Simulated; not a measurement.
# GaNb4S8, PBE: a self-consistent calculation at fixed positions

Program: an electronic-structure code (development build), plane waves with its own PAW datasets. The cell is strained, with displaced atoms. It was generated, and needn't be a real material.

## Input

Lengths are in Å, energies in eV and positions fractional. Keys for the starting density, mixing and convergence are left out.

```yaml
crystal:
  lattice:
    - [0.018047, 4.869597, 4.910665]
    - [4.840101, 0.039674, 4.889038]
    - [4.890692, 4.898562, -0.010917]
  atoms:
    - { symbol: Ga, position: [0.004848, 0.00456, 0.000215] }
    - { symbol: Nb, position: [0.585648, 0.606918, 0.604472] }
    - { symbol: Nb, position: [0.182737, 0.611104, 0.596254] }
    - { symbol: Nb, position: [0.592271, 0.594907, 0.206325] }
    - { symbol: Nb, position: [0.605306, 0.188727, 0.595401] }
    - { symbol: S, position: [0.368332, 0.373045, 0.375269] }
    - { symbol: S, position: [0.888261, 0.37971, 0.356819] }
    - { symbol: S, position: [0.36352, 0.370221, 0.896063] }
    - { symbol: S, position: [0.361437, 0.900654, 0.368019] }
    - { symbol: S, position: [0.876093, 0.879687, 0.858878] }
    - { symbol: S, position: [0.385272, 0.868886, 0.880967] }
    - { symbol: S, position: [0.847315, 0.87249, 0.406292] }
    - { symbol: S, position: [0.876821, 0.395824, 0.867478] }
kpoints:
  mp_grid: { grid: [3, 3, 3], shift: [0.5, 0.0, 0.0] }
magnetization:
  spin_polarized: false
scf:
  occupations: { method: fermi_dirac }
  lower_state_search: "off"
hamiltonian:
  pseudopotentials: { kind: paw }
  xc: pbe
basis:
  ecutwfc: 420
```

## Result

- Free energy: -29219.9196 eV per cell, -2247.6861 eV per atom (its zero depends on the PAW datasets)
- Energy extrapolated to zero smearing: -29219.8345 eV per cell
- Valence electrons: 113
- k-points at the start of the run: 14
- Spin: not polarised

Electrons near each atom are the smooth valence density's integral over a sphere (radii in Å: Ga 1.40, Nb 1.40, S 1.32). The spheres may overlap, only waves up to 11 Å⁻¹ are summed, and the values aren't ionic charges.

| Atom | Electrons |
|---|---|
| Ga 1 | 12.58 |
| Nb 2 | 11.80 |
| Nb 3 | 11.83 |
| Nb 4 | 11.98 |
| Nb 5 | 11.83 |
| S 6 | 5.89 |
| S 7 | 5.73 |
| S 8 | 5.64 |
| S 9 | 5.72 |
| S 10 | 5.48 |
| S 11 | 5.55 |
| S 12 | 5.52 |
| S 13 | 5.52 |

Long-wave Fourier components of the smooth valence density, as the integral over the cell of the density times exp(-iG·r), in electrons:

| h k l | d, Å | Re | Im |
|---|---|---|---|
| 0 0 1 | 5.664 | -11.6 | 8.29 |
| 1 1 1 | 5.647 | -10.6 | -10.9 |
| 1 0 0 | 5.619 | -10.3 | 7.39 |
| 0 1 0 | 5.586 | -9.68 | 8.98 |
| 1 1 0 | 4.905 | 20.9 | -0.04 |
| 1 0 1 | 4.864 | 20.5 | 0.23 |
| 0 1 1 | 4.856 | 18.5 | -0.27 |
| 1 0 -1 | 3.463 | 13.0 | -2.37 |
| 1 1 2 | 3.461 | 12.6 | 1.32 |
| 2 1 1 | 3.458 | 12.4 | -1.03 |
| 0 1 -1 | 3.450 | 12.9 | -2.42 |
| 1 2 1 | 3.439 | 12.0 | -0.21 |
| 1 -1 0 | 3.412 | 11.4 | 0.79 |
| 1 1 -1 | 2.960 | 15.0 | -9.74 |

This state isn't known to be the ground state.
